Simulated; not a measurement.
# In2KCd4, a composed functional: a self-consistent calculation at fixed positions

Program: an electronic-structure code (development build), plane waves with its own PAW datasets. The cell is a crystal's, with a point defect. It was generated, and needn't be a real material.

## Input

Lengths are in Å, energies in eV and positions fractional. Keys for the starting density, mixing and convergence are left out.

```yaml
crystal:
  lattice:
    - [-3.597479, 7.391368, 3.747894]
    - [3.720513, 0.045769, 3.779391]
    - [3.736997, 3.7508, 0.029285]
  atoms:
    - { symbol: In, position: [0.997313, 0.005427, 0.992223] }
    - { symbol: In, position: [0.50487, 0.499123, 0.994594] }
    - { symbol: K, position: [0.248417, 0.753665, 0.515727] }
    - { symbol: Cd, position: [0.133287, 0.366217, 0.257153] }
    - { symbol: Cd, position: [0.627826, 0.873734, 0.245934] }
    - { symbol: Cd, position: [0.375105, 0.097882, 0.746716] }
    - { symbol: Cd, position: [0.880331, 0.623066, 0.742755] }
kpoints:
  mp_grid: { grid: [2, 4, 4], shift: [0.5, 0.0, 0.5] }
magnetization:
  spin_polarized: false
scf:
  occupations: { method: fermi_dirac }
  lower_state_search: "off"
hamiltonian:
  pseudopotentials: { kind: paw }
  xc: { exchange: b88, correlation: lyp }
basis:
  ecutwfc: 420
```

## Result

- Free energy: -45851.4191 eV per cell, -6550.2027 eV per atom (its zero depends on the PAW datasets)
- Energy extrapolated to zero smearing: -45851.3703 eV per cell
- Valence electrons: 115
- k-points at the start of the run: 16
- Spin: not polarised

Electrons near each atom are the smooth valence density's integral over a sphere (radii in Å: In 1.40, K 1.40, Cd 1.40). The spheres may overlap, only waves up to 11 Å⁻¹ are summed, and the values aren't ionic charges.

| Atom | Electrons |
|---|---|
| In 1 | 11.40 |
| In 2 | 11.40 |
| K 3 | 7.96 |
| Cd 4 | 18.71 |
| Cd 5 | 18.65 |
| Cd 6 | 18.71 |
| Cd 7 | 18.66 |

Long-wave Fourier components of the smooth valence density, as its integral over the cell times exp(-iG·r), in electrons:

| h k l | d, Å | Re | Im |
|---|---|---|---|
| 1 0 0 | 8.510 | 0.04 | -8.46 |
| 0 1 0 | 4.521 | 2.39 | 7.69 |
| 0 1 1 | 4.509 | -2.28 | -5.18 |
| 1 0 1 | 4.496 | -0.50 | 8.55 |
| 1 1 1 | 4.351 | 16.9 | 1.41 |
| 0 0 1 | 4.306 | 11.5 | 1.44 |
| 1 -1 0 | 4.279 | 11.5 | 0.08 |
| 2 0 0 | 4.255 | 11.7 | -0.33 |
| 1 1 0 | 3.757 | -37.1 | -2.62 |
| 2 0 1 | 3.711 | -37.1 | 2.47 |
| 1 -1 -1 | 3.697 | -36.8 | 6.19 |
| 2 1 1 | 3.448 | -0.41 | 2.89 |
| 1 0 -1 | 3.409 | -1.59 | 5.57 |
| 2 -1 0 | 3.373 | 1.88 | 6.10 |

This state isn't known to be the ground state.
